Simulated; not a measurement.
# W4Cl24Re, LDA +U: a self-consistent calculation at fixed positions

Program: an electronic-structure code (development build), plane waves with its own PAW datasets. The cell is a crystal's, with a point defect. It was generated, and needn't be a real material.

## Input

Lengths are in Å, energies in eV and positions fractional. Keys for the starting density, mixing and convergence are left out.

```yaml
crystal:
  lattice:
    - [9.578162, 1.778082, 5.884928]
    - [-3.195994, 8.957144, -5.900639]
    - [-3.093226, 1.724419, 5.738477]
  atoms:
    - { symbol: W, position: [0.002918, 0.013331, 0.995998] }
    - { symbol: W, position: [0.995806, 0.499299, 0.490261] }
    - { symbol: W, position: [0.515385, 0.498527, 0.990537] }
    - { symbol: W, position: [0.519772, 0.996946, 0.501887] }
    - { symbol: Cl, position: [0.178908, 0.611389, 0.649005] }
    - { symbol: Cl, position: [0.208505, 0.11591, 0.14877] }
    - { symbol: Cl, position: [0.678122, 0.099458, 0.660376] }
    - { symbol: Cl, position: [0.685035, 0.617747, 0.152789] }
    - { symbol: Cl, position: [0.398432, 0.462521, 0.318077] }
    - { symbol: Cl, position: [0.380174, 0.95213, 0.802075] }
    - { symbol: Cl, position: [0.888848, 0.965628, 0.323404] }
    - { symbol: Cl, position: [0.899398, 0.464711, 0.807482] }
    - { symbol: Cl, position: [0.042242, 0.296837, 0.516493] }
    - { symbol: Cl, position: [0.034731, 0.818697, 0.022656] }
    - { symbol: Cl, position: [0.522797, 0.806477, 0.530222] }
    - { symbol: Cl, position: [0.546492, 0.312683, 0.980136] }
    - { symbol: Cl, position: [0.283269, 0.390232, 0.86516] }
    - { symbol: Cl, position: [0.300681, 0.89404, 0.322443] }
    - { symbol: Cl, position: [0.797691, 0.883331, 0.858643] }
    - { symbol: Cl, position: [0.815408, 0.37508, 0.335229] }
    - { symbol: Cl, position: [0.11504, 0.557543, 0.219972] }
    - { symbol: Cl, position: [0.117619, 0.046278, 0.679802] }
    - { symbol: Cl, position: [0.604955, 0.036888, 0.167067] }
    - { symbol: Cl, position: [0.602811, 0.527437, 0.687652] }
    - { symbol: Cl, position: [0.464743, 0.695944, 0.001193] }
    - { symbol: Cl, position: [0.47201, 0.186343, 0.472806] }
    - { symbol: Cl, position: [0.965428, 0.191631, 0.01246] }
    - { symbol: Cl, position: [0.953601, 0.687643, 0.505912] }
    - { symbol: Re, position: [0.77568, 0.281662, 0.028341] }
kpoints:
  mp_grid: { grid: [2, 2, 3], shift: [0.0, 0.5, 0.5] }
magnetization:
  spin_polarized: false
scf:
  occupations: { method: fermi_dirac }
  lower_state_search: "off"
hamiltonian:
  pseudopotentials: { kind: paw }
  xc: lda
  hubbard:
    projectors: all-electron-ortho-atomic
    sites:
      - { species: Re, l: d, u_eff: 0.86 }
      - { species: W, l: d, u_eff: 2.82 }
basis:
  ecutwfc: 420
```

## Result

- Free energy: -76183.2270 eV per cell, -2627.0078 eV per atom (its zero depends on the PAW datasets)
- Energy extrapolated to zero smearing: -76183.0474 eV per cell
- Valence electrons: 239
- k-points at the start of the run: 6
- Spin: not polarised

Electrons near each atom are the smooth valence density's integral over a sphere (radii in Å: W 1.40, Cl 1.28, Re 1.40). The spheres may overlap, only waves up to 11 Å⁻¹ are summed, and the values aren't ionic charges.

| Atom | Electrons |
|---|---|
| W 1 | 12.30 |
| W 2 | 12.68 |
| W 3 | 12.51 |
| W 4 | 12.66 |
| Cl 5 | 6.20 |
| Cl 6 | 6.09 |
| Cl 7 | 6.42 |
| Cl 8 | 6.25 |
| Cl 9 | 6.12 |
| Cl 10 | 6.11 |
| Cl 11 | 6.13 |
| Cl 12 | 6.25 |
| Cl 13 | 6.10 |
| Cl 14 | 6.14 |
| Cl 15 | 6.24 |
| Cl 16 | 6.24 |
| Cl 17 | 6.06 |
| Cl 18 | 6.06 |
| Cl 19 | 6.13 |
| Cl 20 | 6.45 |
| Cl 21 | 6.25 |
| Cl 22 | 6.10 |
| Cl 23 | 6.14 |
| Cl 24 | 6.25 |
| Cl 25 | 6.11 |
| Cl 26 | 6.15 |
| Cl 27 | 6.28 |
| Cl 28 | 6.16 |
| Re 29 | 13.31 |

Eigenvalues of the Hubbard occupation matrices (for one spin):

- W 1 5d: 0.36 0.41 0.45 0.45 0.46
- W 2 5d: 0.37 0.45 0.45 0.46 0.51
- W 3 5d: 0.37 0.38 0.45 0.47 0.49
- W 4 5d: 0.39 0.40 0.45 0.47 0.48
- Re 29 5d: 0.28 0.33 0.73 0.81 0.84

Long-wave Fourier components of the smooth valence density, as its integral over the cell times exp(-iG·r), in electrons:

| h k l | d, Å | Re | Im |
|---|---|---|---|
| 1 0 0 | 10.475 | 2.03 | 15.0 |
| 0 1 0 | 10.280 | -1.26 | -14.3 |
| 1 -1 0 | 9.328 | -15.0 | 0.90 |
| 0 0 1 | 6.690 | 13.2 | -2.56 |
| 1 1 0 | 6.242 | 10.6 | -6.72 |
| 0 1 -1 | 5.834 | 1.23 | -12.4 |
| 1 -1 1 | 5.788 | 43.4 | 1.43 |
| 1 0 1 | 5.784 | 1.27 | 10.2 |
| 2 -1 0 | 5.612 | -1.83 | -11.7 |
| 1 -2 0 | 5.522 | 2.11 | -7.14 |
| 1 0 -1 | 5.503 | -1.24 | 14.2 |
| 0 1 1 | 5.405 | -3.46 | -12.5 |
| 2 0 0 | 5.237 | 46.2 | -3.39 |
| 1 -1 -1 | 5.142 | 46.2 | -4.29 |

This state isn't known to be the ground state.
